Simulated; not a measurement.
# Cr2O8V2, a composed functional: a self-consistent calculation at fixed positions

Program: an electronic-structure code (development build), plane waves with its own PAW datasets. The cell is strained, with displaced atoms. It was generated, and needn't be a real material.

## Input

Lengths are in Å, energies in eV and positions fractional. Keys for the starting density, mixing and convergence are left out.

```yaml
crystal:
  lattice:
    - [2.86120228, 4.19574293, 0.00556779]
    - [2.84549452, -4.18508737, -0.06317362]
    - [0.06183729, -0.05005695, -6.06103491]
  atoms:
    - { symbol: Cr, position: [0.01777014, 0.9974108, 0.99699144] }
    - { symbol: Cr, position: [0.00896204, 0.00622928, 0.50816725] }
    - { symbol: O, position: [0.23365873, 0.76002472, 0.9625334] }
    - { symbol: O, position: [0.77965978, 0.23816898, 0.46695799] }
    - { symbol: O, position: [0.78135152, 0.23748651, 0.01502936] }
    - { symbol: O, position: [0.2517084, 0.76485384, 0.5289055] }
    - { symbol: O, position: [0.71845935, 0.77060937, 0.76508249] }
    - { symbol: O, position: [0.29310618, 0.23940676, 0.23615879] }
    - { symbol: O, position: [0.76495288, 0.70540707, 0.248467] }
    - { symbol: O, position: [0.23258419, 0.28354117, 0.74438904] }
    - { symbol: V, position: [0.36716482, 0.65033328, 0.74945932] }
    - { symbol: V, position: [0.62107004, 0.34863555, 0.24483548] }
kpoints:
  mp_grid: { grid: [4, 4, 3], shift: [0.5, 0.0, 0.0] }
magnetization:
  spin_polarized: false
scf:
  occupations: { method: fermi_dirac }
  lower_state_search: "off"
hamiltonian:
  pseudopotentials: { kind: paw }
  xc: { exchange: rpbe, correlation: lda }
basis:
  ecutwfc: 420
```

## Result

- Free energy: -17316.9083 eV per cell, -1443.0757 eV per atom (its zero depends on the PAW datasets)
- Energy extrapolated to zero smearing: -17316.6595 eV per cell
- Valence electrons: 102
- k-points at the start of the run: 24
- Spin: not polarised

Electrons near each atom are the smooth valence density's integral over a sphere (radii in Å: Cr 1.40, O 0.95, V 1.40). The spheres may overlap, only waves up to 11 Å⁻¹ are summed, and the values aren't ionic charges.

| Atom | Electrons |
|---|---|
| Cr 1 | 13.56 |
| Cr 2 | 13.38 |
| O 3 | 5.80 |
| O 4 | 5.71 |
| O 5 | 5.65 |
| O 6 | 5.79 |
| O 7 | 5.81 |
| O 8 | 5.95 |
| O 9 | 5.77 |
| O 10 | 5.78 |
| V 11 | 15.38 |
| V 12 | 15.12 |

Long-wave Fourier components of the smooth valence density, as its integral over the cell times exp(-iG·r), in electrons:

| h k l | d, Å | Re | Im |
|---|---|---|---|
| 0 0 1 | 6.059 | 1.26 | 1.53 |
| 1 0 0 | 4.725 | 9.51 | -2.42 |
| 0 1 0 | 4.708 | 10.8 | -0.44 |
| 1 -1 0 | 4.190 | 17.4 | -0.48 |
| 0 1 1 | 3.765 | -19.1 | 1.84 |
| 1 0 1 | 3.740 | 17.4 | 1.56 |
| 1 0 -1 | 3.713 | -17.0 | -1.36 |
| 0 1 -1 | 3.671 | 18.5 | -0.97 |
| 1 -1 -1 | 3.473 | 24.0 | -1.43 |
| 1 -1 1 | 3.420 | -22.5 | -2.13 |
| 0 0 2 | 3.030 | 0.81 | -0.13 |
| 1 1 0 | 2.853 | 33.5 | -2.17 |
| 1 1 1 | 2.602 | 1.71 | 1.66 |
| 0 1 2 | 2.579 | 26.1 | -0.41 |

This state isn't known to be the ground state.
